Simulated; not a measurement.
# LaCuGa3, PBE: a self-consistent calculation at fixed positions

Program: an electronic-structure code (development build), plane waves with its own PAW datasets. The cell is strained, with displaced atoms. It was generated, and needn't be a real material.

## Input

Lengths are in Å, energies in eV and positions fractional. Keys for the starting density, mixing and convergence are left out.

```yaml
crystal:
  lattice:
    - [0.010181, 4.422117, 0.052377]
    - [4.242972, 0.010181, -0.085717]
    - [2.231111, 2.152273, -5.098828]
  atoms:
    - { symbol: La, position: [0.141377, 0.155389, 0.715529] }
    - { symbol: Cu, position: [0.521508, 0.506713, 0.955756] }
    - { symbol: Ga, position: [0.896172, 0.408539, 0.234433] }
    - { symbol: Ga, position: [0.365339, 0.860013, 0.250088] }
    - { symbol: Ga, position: [0.737994, 0.747411, 0.505075] }
kpoints:
  mp_grid: { grid: [5, 5, 4], shift: [0.0, 0.5, 0.5] }
magnetization:
  spin_polarized: false
scf:
  occupations: { method: fermi_dirac }
  lower_state_search: "off"
hamiltonian:
  pseudopotentials: { kind: paw }
  xc: pbe
basis:
  ecutwfc: 420
```

## Result

- Free energy: -24226.6466 eV per cell, -4845.3293 eV per atom (its zero depends on the PAW datasets)
- Energy extrapolated to zero smearing: -24226.6114 eV per cell
- Valence electrons: 69
- k-points at the start of the run: 50
- Spin: not polarised

Electrons near each atom are the smooth valence density's integral over a sphere (radii in Å: La 1.40, Cu 1.40, Ga 1.40). The spheres may overlap, only waves up to 11 Å⁻¹ are summed, and the values aren't ionic charges.

| Atom | Electrons |
|---|---|
| La 1 | 8.24 |
| Cu 2 | 18.68 |
| Ga 3 | 12.16 |
| Ga 4 | 12.17 |
| Ga 5 | 12.39 |

Long-wave Fourier components of the smooth valence density, as its integral over the cell times exp(-iG·r), in electrons:

| h k l | d, Å | Re | Im |
|---|---|---|---|
| 0 0 1 | 5.078 | 4.78 | -10.0 |
| 1 0 0 | 4.091 | -11.8 | 6.44 |
| 1 0 1 | 4.018 | -12.6 | -8.76 |
| 0 1 1 | 3.971 | -10.3 | -8.41 |
| 0 1 0 | 3.857 | -15.1 | 8.54 |
| 1 1 1 | 3.069 | 9.84 | 2.55 |
| 1 -1 0 | 3.052 | 9.44 | -0.86 |
| 1 0 -1 | 2.720 | -12.8 | -2.82 |
| 0 1 2 | 2.700 | -13.7 | 2.80 |
| 1 -1 -1 | 2.671 | 3.46 | -25.9 |
| 1 0 2 | 2.656 | -15.4 | 4.20 |
| 1 1 2 | 2.641 | 3.75 | 24.5 |
| 1 1 0 | 2.612 | 2.60 | -22.2 |
| 0 1 -1 | 2.594 | -17.7 | -7.27 |

This state isn't known to be the ground state.
